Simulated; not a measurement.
# Ca4H4I4, a composed functional: a self-consistent calculation at fixed positions

Program: an electronic-structure code (development build), plane waves with its own PAW datasets. The cell is disordered. It was generated, and needn't be a real material.

## Input

Lengths are in Å, energies in eV and positions fractional. Keys for the starting density, mixing and convergence are left out.

```yaml
crystal:
  lattice:
    - [5.554674, 0.321984, 0.034314]
    - [-1.338078, 8.006053, 0.93055]
    - [0.574346, 0.347113, 7.164968]
  atoms:
    - { symbol: Ca, position: [0.501393, 0.48099, 0.7722] }
    - { symbol: Ca, position: [0.436755, 0.071566, 0.104114] }
    - { symbol: Ca, position: [0.889277, 0.020205, 0.429661] }
    - { symbol: Ca, position: [0.212063, 0.663981, 0.372372] }
    - { symbol: H, position: [0.41317, 0.181127, 0.432795] }
    - { symbol: H, position: [0.055991, 0.02359, 0.916085] }
    - { symbol: H, position: [0.020542, 0.628647, 0.772094] }
    - { symbol: H, position: [0.471858, 0.561014, 0.104353] }
    - { symbol: I, position: [0.347118, 0.946353, 0.690442] }
    - { symbol: I, position: [0.980966, 0.301185, 0.020846] }
    - { symbol: I, position: [0.808949, 0.772711, 0.058362] }
    - { symbol: I, position: [0.686107, 0.430071, 0.338257] }
kpoints:
  mp_grid: { grid: [3, 3, 3], shift: [0.5, 0.0, 0.0] }
magnetization:
  spin_polarized: false
scf:
  occupations: { method: cold, width: 0.078 }
  lower_state_search: "off"
hamiltonian:
  pseudopotentials: { kind: paw }
  xc: { exchange: rpbe, correlation: lyp }
basis:
  ecutwfc: 420
```

## Result

- Free energy: -37423.6704 eV per cell, -3118.6392 eV per atom (its zero depends on the PAW datasets)
- Energy extrapolated to zero smearing: -37423.6701 eV per cell
- Valence electrons: 112
- k-points at the start of the run: 14
- Spin: not polarised

Electrons near each atom are the smooth valence density's integral over a sphere (radii in Å: Ca 1.40, H 0.66, I 1.40). The spheres may overlap, only waves up to 11 Å⁻¹ are summed, and the values aren't ionic charges.

| Atom | Electrons |
|---|---|
| Ca 1 | 8.29 |
| Ca 2 | 8.39 |
| Ca 3 | 8.32 |
| Ca 4 | 8.34 |
| H 5 | 0.60 |
| H 6 | 0.58 |
| H 7 | 0.58 |
| H 8 | 0.63 |
| I 9 | 15.10 |
| I 10 | 15.14 |
| I 11 | 15.07 |
| I 12 | 15.15 |

Long-wave Fourier components of the smooth valence density, as its integral over the cell times exp(-iG·r), in electrons:

| h k l | d, Å | Re | Im |
|---|---|---|---|
| 0 1 0 | 8.021 | 1.11 | 0.84 |
| 0 0 1 | 7.077 | 10.9 | -12.4 |
| 0 1 1 | 5.781 | -4.61 | 6.70 |
| 1 0 0 | 5.502 | -1.56 | 9.52 |
| 0 1 -1 | 4.933 | 3.00 | -14.7 |
| 1 -1 0 | 4.817 | -2.86 | -12.5 |
| 1 0 1 | 4.585 | 31.7 | -1.44 |
| 1 1 0 | 4.301 | 3.49 | -16.9 |
| 1 0 -1 | 4.136 | -8.30 | 18.7 |
| 0 2 0 | 4.011 | 10.9 | 14.4 |
| 1 -1 -1 | 3.986 | 10.4 | 10.4 |
| 1 1 1 | 3.984 | -18.4 | -6.92 |
| 1 -1 1 | 3.978 | 7.39 | 7.37 |
| 0 2 1 | 3.754 | -31.5 | 15.2 |

This state isn't known to be the ground state.
